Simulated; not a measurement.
# Dy2Cd2Cs2Se6, r2SCAN: a self-consistent calculation at fixed positions

Program: an electronic-structure code (development build), plane waves with its own PAW datasets. The cell is a known structure type with other elements put in, then strained and with its atoms displaced. It was generated, and needn't be a real material.

## Input

Lengths are in Å, energies in eV and positions fractional. Keys for the starting density, mixing and convergence are left out.

```yaml
crystal:
  lattice:
    - [4.221125, -0.062677, -0.00618]
    - [2.223094, -7.805602, 0.098687]
    - [0.016089, 0.147569, -11.338475]
  atoms:
    - { symbol: Dy, position: [0.00582, 0.002391, 0.009043] }
    - { symbol: Dy, position: [0.992658, 0.99698, 0.500417] }
    - { symbol: Cd, position: [0.440677, 0.083303, 0.751774] }
    - { symbol: Cd, position: [0.551419, 0.897292, 0.25495] }
    - { symbol: Cs, position: [0.74798, 0.5252, 0.744159] }
    - { symbol: Cs, position: [0.253459, 0.476862, 0.251016] }
    - { symbol: Se, position: [0.031087, 0.885639, 0.742351] }
    - { symbol: Se, position: [0.957193, 0.11637, 0.254502] }
    - { symbol: Se, position: [0.369492, 0.234684, 0.94538] }
    - { symbol: Se, position: [0.618456, 0.742054, 0.446175] }
    - { symbol: Se, position: [0.615365, 0.754499, 0.049729] }
    - { symbol: Se, position: [0.37427, 0.256741, 0.551472] }
kpoints:
  mp_grid: { grid: [5, 3, 2], shift: [0.5, 0.0, 0.5] }
magnetization:
  spin_polarized: false
scf:
  occupations: { method: fermi_dirac }
  lower_state_search: standard
hamiltonian:
  pseudopotentials: { kind: paw }
  xc: r2scan
basis:
  ecutwfc: 500
```

## Result

- Free energy: -82022.1141 eV per cell, -6835.1762 eV per atom (its zero depends on the PAW datasets)
- Energy extrapolated to zero smearing: -82021.8564 eV per cell
- Valence electrons: 194
- k-points at the start of the run: 15
- Spin: not polarised

Electrons near each atom are the smooth valence density's integral over a sphere (radii in Å: Dy 1.40, Cd 1.40, Cs 1.40, Se 1.40). The spheres may overlap, only waves up to 11 Å⁻¹ are summed, and the values aren't ionic charges.

| Atom | Electrons |
|---|---|
| Dy 1 | 17.71 |
| Dy 2 | 17.69 |
| Cd 3 | 18.90 |
| Cd 4 | 18.87 |
| Cs 5 | 6.68 |
| Cs 6 | 6.69 |
| Se 7 | 15.16 |
| Se 8 | 15.13 |
| Se 9 | 15.14 |
| Se 10 | 15.10 |
| Se 11 | 15.09 |
| Se 12 | 15.04 |

Long-wave Fourier components of the smooth valence density, as the integral over the cell of the density times exp(-iG·r), in electrons:

| h k l | d, Å | Re | Im |
|---|---|---|---|
| 0 0 1 | 11.335 | -1.94 | -0.80 |
| 0 1 0 | 7.770 | 75.8 | 1.95 |
| 0 1 -1 | 6.488 | -15.2 | -1.75 |
| 0 1 1 | 6.332 | 19.4 | -0.16 |
| 0 0 2 | 5.668 | 2.98 | -0.47 |
| 0 1 -2 | 4.637 | -5.98 | -0.92 |
| 0 1 2 | 4.523 | -4.50 | -1.53 |
| 1 1 0 | 4.103 | -15.4 | -3.74 |
| 1 0 0 | 4.042 | -11.9 | -0.99 |
| 0 2 0 | 3.885 | 2.75 | -0.46 |
| 1 1 -1 | 3.862 | 19.4 | -0.06 |
| 1 1 1 | 3.854 | -24.3 | -5.33 |
| 1 0 1 | 3.820 | 18.1 | -1.85 |
| 1 0 -1 | 3.795 | -19.2 | -1.80 |

This state isn't known to be the ground state. Spin polarisation was switched off, and a magnetic state may lie much lower.
